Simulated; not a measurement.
# Cl5CdTi2, r2SCAN: a self-consistent calculation at fixed positions

Program: an electronic-structure code (development build), plane waves with its own PAW datasets. The cell is a crystal's, with a point defect. It was generated, and needn't be a real material.

## Input

Lengths are in Å, energies in eV and positions fractional. Keys for the starting density, mixing and convergence are left out.

```yaml
crystal:
  lattice:
    - [6.224226, 0.102066, -0.077137]
    - [-3.023721, 5.280762, 0.00877]
    - [-3.156192, 1.693427, 6.110544]
  atoms:
    - { symbol: Cl, position: [0.732601, 0.931043, 0.213875] }
    - { symbol: Cl, position: [0.057669, 0.529994, 0.233511] }
    - { symbol: Cl, position: [0.461317, 0.259993, 0.279419] }
    - { symbol: Cl, position: [0.267356, 0.052891, 0.754712] }
    - { symbol: Cl, position: [0.90996, 0.431231, 0.754561] }
    - { symbol: Cd, position: [0.551736, 0.728541, 0.757742] }
    - { symbol: Ti, position: [0.311991, 0.656709, 0.007631] }
    - { symbol: Ti, position: [0.659485, 0.322755, 0.994923] }
kpoints:
  mp_grid: { grid: [4, 4, 3], shift: [0.5, 0.5, 0.0] }
magnetization:
  spin_polarized: false
scf:
  occupations: { method: fermi_dirac }
  lower_state_search: "off"
hamiltonian:
  pseudopotentials: { kind: paw }
  xc: r2scan
total_charge: 2
basis:
  ecutwfc: 500
```

## Result

- Free energy: -18715.9847 eV per cell, -2339.4981 eV per atom (its zero depends on the PAW datasets)
- Energy extrapolated to zero smearing: -18715.8721 eV per cell
- Valence electrons: 77
- k-points at the start of the run: 24
- Spin: not polarised

Electrons near each atom are the smooth valence density's integral over a sphere (radii in Å: Cl 1.28, Cd 1.40, Ti 1.40). The spheres may overlap, only waves up to 11 Å⁻¹ are summed, and the values aren't ionic charges.

| Atom | Electrons |
|---|---|
| Cl 1 | 6.14 |
| Cl 2 | 6.16 |
| Cl 3 | 6.07 |
| Cl 4 | 6.15 |
| Cl 5 | 6.12 |
| Cd 6 | 18.61 |
| Ti 7 | 10.61 |
| Ti 8 | 10.64 |

Long-wave Fourier components of the smooth valence density, as its integral over the cell times exp(-iG·r), in electrons:

| h k l | d, Å | Re | Im |
|---|---|---|---|
| 0 0 1 | 6.080 | 22.4 | 11.8 |
| 1 0 0 | 5.185 | -21.7 | 4.33 |
| 0 1 0 | 5.130 | -12.4 | 9.94 |
| 1 -1 -1 | 5.108 | -2.78 | -2.83 |
| 1 0 -1 | 4.734 | -6.37 | 11.8 |
| 0 1 1 | 4.581 | -22.4 | 0.48 |
| 1 -1 0 | 4.550 | -8.25 | 9.47 |
| 0 1 -1 | 3.483 | 5.13 | 2.68 |
| 1 -1 -2 | 3.483 | -13.3 | -10.6 |
| 1 0 1 | 3.453 | -8.57 | -9.75 |
| 1 1 0 | 3.130 | 2.82 | -9.18 |
| 2 -1 -1 | 3.110 | -5.13 | 8.59 |
| 1 0 -2 | 3.070 | 3.79 | -1.28 |
| 1 -2 -1 | 3.042 | -0.13 | -7.88 |

This state isn't known to be the ground state.
